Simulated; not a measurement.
# Fe2La2O4, r2SCAN +U: a self-consistent calculation at fixed positions

Program: an electronic-structure code (development build), plane waves with its own PAW datasets. The cell is a known structure type with other elements put in, at an estimated volume. It was generated, and needn't be a real material.

## Input

Lengths are in Å, energies in eV and positions fractional. Keys for the starting density, mixing and convergence are left out.

```yaml
crystal:
  lattice:
    - [3.758133, 0.0, 0.0]
    - [-1.879067, 3.254642, 0.0]
    - [0.0, -4.339516, 11.186088]
  symmetry: { detect: false, time_reversal: true }
  atoms:
    - { symbol: Fe, position: [0.0, 0.0, 0.0], spin: 4.0 }
    - { symbol: Fe, position: [0.0, 0.0, 0.5], spin: 4.0 }
    - { symbol: La, position: [0.5, 0.0, 0.25] }
    - { symbol: La, position: [0.5, 0.0, 0.75] }
    - { symbol: O, position: [0.108, 0.216, 0.162] }
    - { symbol: O, position: [0.108, 0.216, 0.662] }
    - { symbol: O, position: [0.892, 0.784, 0.338] }
    - { symbol: O, position: [0.892, 0.784, 0.838] }
kpoints:
  mp_grid: { grid: [6, 6, 2], shift: [0.0, 0.5, 0.0] }
magnetization:
  spin_polarized: true
scf:
  occupations: { method: fermi_dirac }
  lower_state_search: standard
hamiltonian:
  pseudopotentials: { kind: paw }
  xc: r2scan
  hubbard:
    projectors: all-electron-ortho-atomic
    sites:
      - { species: Fe, l: d, u_eff: 1.75 }
      - { species: O, l: p, u_eff: 1.41 }
    double_counting: amf
basis:
  ecutwfc: 500
```

## Result

- Free energy: -23785.7959 eV per cell, -2973.2245 eV per atom (its zero depends on the PAW datasets)
- Energy extrapolated to zero smearing: -23785.7952 eV per cell
- Valence electrons: 78
- k-points at the start of the run: 36
- Spin: collinear
- Total spin moment of the cell: about 0.0 μB

Electrons near each atom are the smooth valence density's integral over a sphere (radii in Å: Fe 1.40, La 1.40, O 0.95). The spheres may overlap, only waves up to 11 Å⁻¹ are summed, and the values aren't ionic charges. The spin moments are the program's own, from other spheres that don't overlap.

| Atom | Electrons | Spin moment, μB |
|---|---|---|
| Fe 1 | 15.97 | 2.48 |
| Fe 2 | 15.97 | -2.48 |
| La 3 | 8.33 | 0.00 |
| La 4 | 8.33 | 0.00 |
| O 5 | 5.81 | 0.05 |
| O 6 | 5.81 | -0.05 |
| O 7 | 5.81 | -0.05 |
| O 8 | 5.81 | 0.05 |

Long-wave Fourier components of the smooth valence density, as its integral over the cell times exp(-iG·r), in electrons:

| h k l | d, Å | Re | Im |
|---|---|---|---|
| 0 0 2 | 5.593 | 2.78 | 0.00 |
| 0 1 -2 | 3.195 | 29.2 | 0.00 |
| 1 -1 0 | 3.195 | 29.2 | 0.00 |
| 1 0 0 | 3.195 | 29.2 | 0.00 |
| 0 1 0 | 3.034 | 34.9 | 0.00 |
| 1 -1 2 | 3.034 | 34.9 | 0.00 |
| 1 0 -2 | 3.034 | 34.9 | 0.00 |
| 0 0 4 | 2.796 | 19.1 | 0.00 |
| 1 -1 -2 | 2.571 | 11.9 | 0.00 |
| 0 1 -4 | 2.571 | 11.9 | 0.00 |
| 1 0 2 | 2.571 | 11.9 | 0.00 |
| 0 1 2 | 2.336 | 0.05 | 0.00 |
| 1 -1 4 | 2.336 | 0.05 | 0.00 |
| 1 0 -4 | 2.336 | 0.08 | 0.00 |

This state isn't known to be the ground state.
